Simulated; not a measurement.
# Si2LuRh2, PBE: a self-consistent calculation at fixed positions

Program: an electronic-structure code (development build), plane waves with its own PAW datasets. The cell is a slab in vacuum. It was generated, and needn't be a real material.

## Input

Lengths are in Å, energies in eV and positions fractional. Keys for the starting density, mixing and convergence are left out.

```yaml
crystal:
  lattice:
    - [5.507083, 0.0, 0.0]
    - [1.323731, 3.593252, 0.0]
    - [0.0, 0.0, 19.59043256]
  atoms:
    - { symbol: Si, position: [0.307639, 0.31614, 0.45199857] }
    - { symbol: Si, position: [0.893744, 0.575822, 0.50392363] }
    - { symbol: Lu, position: [0.221784, 0.882975, 0.56611474] }
    - { symbol: Rh, position: [0.523198, 0.718225, 0.43388526] }
    - { symbol: Rh, position: [0.703881, 0.19661, 0.53070046] }
kpoints:
  mp_grid: { grid: [4, 5, 1], shift: [0.5, 0.5, 0.0] }
magnetization:
  spin_polarized: false
scf:
  occupations: { method: fermi_dirac }
  lower_state_search: "off"
hamiltonian:
  pseudopotentials: { kind: paw }
  xc: pbe
efield:
  axis: 3
  dipole_correction: true
basis:
  ecutwfc: 420
```

## Result

- Free energy: -28809.5752 eV per cell, -5761.9150 eV per atom (its zero depends on the PAW datasets)
- Energy extrapolated to zero smearing: -28809.5048 eV per cell
- Valence electrons: 67
- k-points at the start of the run: 10
- Spin: not polarised

Electrons near each atom are the smooth valence density's integral over a sphere (radii in Å: Si 1.40, Lu 1.40, Rh 1.40). The spheres may overlap, only waves up to 11 Å⁻¹ are summed, and the values aren't ionic charges.

| Atom | Electrons |
|---|---|
| Si 1 | 3.83 |
| Si 2 | 4.17 |
| Lu 3 | 22.87 |
| Rh 4 | 16.50 |
| Rh 5 | 16.60 |

Long-wave Fourier components of the smooth valence density, as its integral over the cell times exp(-iG·r), in electrons:

| h k l | d, Å | Re | Im |
|---|---|---|---|
| 0 0 1 | 19.590 | -62.1 | 5.31 |
| 0 0 2 | 9.795 | 48.6 | -9.88 |
| 0 0 3 | 6.530 | -30.0 | 13.2 |
| 1 0 0 | 5.168 | -13.4 | -5.86 |
| 1 0 1 | 4.997 | 18.0 | 11.1 |
| 1 0 -1 | 4.997 | 6.57 | -2.26 |
| 0 0 4 | 4.898 | 10.6 | -14.9 |
| 1 0 2 | 4.571 | -19.2 | -12.3 |
| 1 0 -2 | 4.571 | 0.76 | 11.3 |
| 1 0 3 | 4.052 | 16.7 | 9.43 |
| 1 0 -3 | 4.052 | -6.73 | -19.0 |
| 0 0 5 | 3.918 | 6.18 | 14.9 |
| 0 1 0 | 3.593 | 13.5 | 12.2 |
| 1 1 0 | 3.588 | 22.7 | -15.6 |

This state isn't known to be the ground state.
